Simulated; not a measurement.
# F6CsSn, Hartree-Fock: a self-consistent calculation at fixed positions

Program: an electronic-structure code (development build), plane waves with its own PAW datasets. The cell is a known structure type with other elements put in, at an estimated volume. It was generated, and needn't be a real material.

## Input

Lengths are in Å, energies in eV and positions fractional. Keys for the starting density, mixing and convergence are left out.

```yaml
crystal:
  lattice:
    - [4.934882, 0.0, 0.0]
    - [-0.586874, 4.899862, 0.0]
    - [-0.586874, -0.661363, 4.855022]
  atoms:
    - { symbol: F, position: [0.272, 0.272, 0.861] }
    - { symbol: F, position: [0.861, 0.272, 0.272] }
    - { symbol: F, position: [0.272, 0.861, 0.272] }
    - { symbol: F, position: [0.728, 0.728, 0.139] }
    - { symbol: F, position: [0.728, 0.139, 0.728] }
    - { symbol: F, position: [0.139, 0.728, 0.728] }
    - { symbol: Cs, position: [0.5, 0.5, 0.5] }
    - { symbol: Sn, position: [0.0, 0.0, 0.0] }
kpoints:
  mp_grid: { grid: [2, 2, 2], shift: [0, 0, 0] }
magnetization:
  spin_polarized: false
scf:
  occupations: { method: cold, width: 0.0306 }
hamiltonian:
  pseudopotentials: { kind: paw }
  xc: hf
basis:
  ecutwfc: 420
```

## Result

The hybrid ran on the mesh above. Its free energy and density were then corrected to a 4×4×4 mesh, by adding the change that a PBE run showed between the two meshes.

- Free energy: -16363.7758 eV per cell, -2045.4720 eV per atom (its zero depends on the PAW datasets)
- Valence electrons: 65
- k-points at the start of the run: 4
- Spin: not polarised

Electrons near each atom are the smooth valence density's integral over a sphere (radii in Å: F 0.96, Cs 1.40, Sn 1.40). The spheres may overlap, only waves up to 11 Å⁻¹ are summed, and the values aren't ionic charges.

| Atom | Electrons |
|---|---|
| F 1 | 6.81 |
| F 2 | 6.81 |
| F 3 | 6.81 |
| F 4 | 6.81 |
| F 5 | 6.81 |
| F 6 | 6.81 |
| Cs 7 | 6.52 |
| Sn 8 | 12.36 |

Long-wave Fourier components of the smooth valence density, as its integral over the cell times exp(-iG·r), in electrons:

| h k l | d, Å | Re | Im |
|---|---|---|---|
| 0 0 1 | 4.855 | 9.74 | 0.00 |
| 0 1 0 | 4.855 | 9.74 | 0.00 |
| 1 0 0 | 4.855 | 9.74 | 0.00 |
| 1 -1 0 | 3.691 | 4.67 | 0.00 |
| 0 1 -1 | 3.691 | 4.67 | 0.00 |
| 1 0 -1 | 3.691 | 4.67 | 0.00 |
| 0 1 1 | 3.222 | 16.0 | 0.00 |
| 1 0 1 | 3.222 | 16.0 | 0.00 |
| 1 1 0 | 3.222 | 16.0 | 0.00 |
| 1 1 -1 | 2.938 | 14.6 | 0.00 |
| 1 -1 1 | 2.938 | 14.6 | 0.00 |
| 1 -1 -1 | 2.938 | 14.6 | 0.00 |
| 1 1 1 | 2.487 | -19.2 | 0.00 |
| 0 0 2 | 2.428 | -12.0 | 0.00 |

This state isn't known to be the ground state.
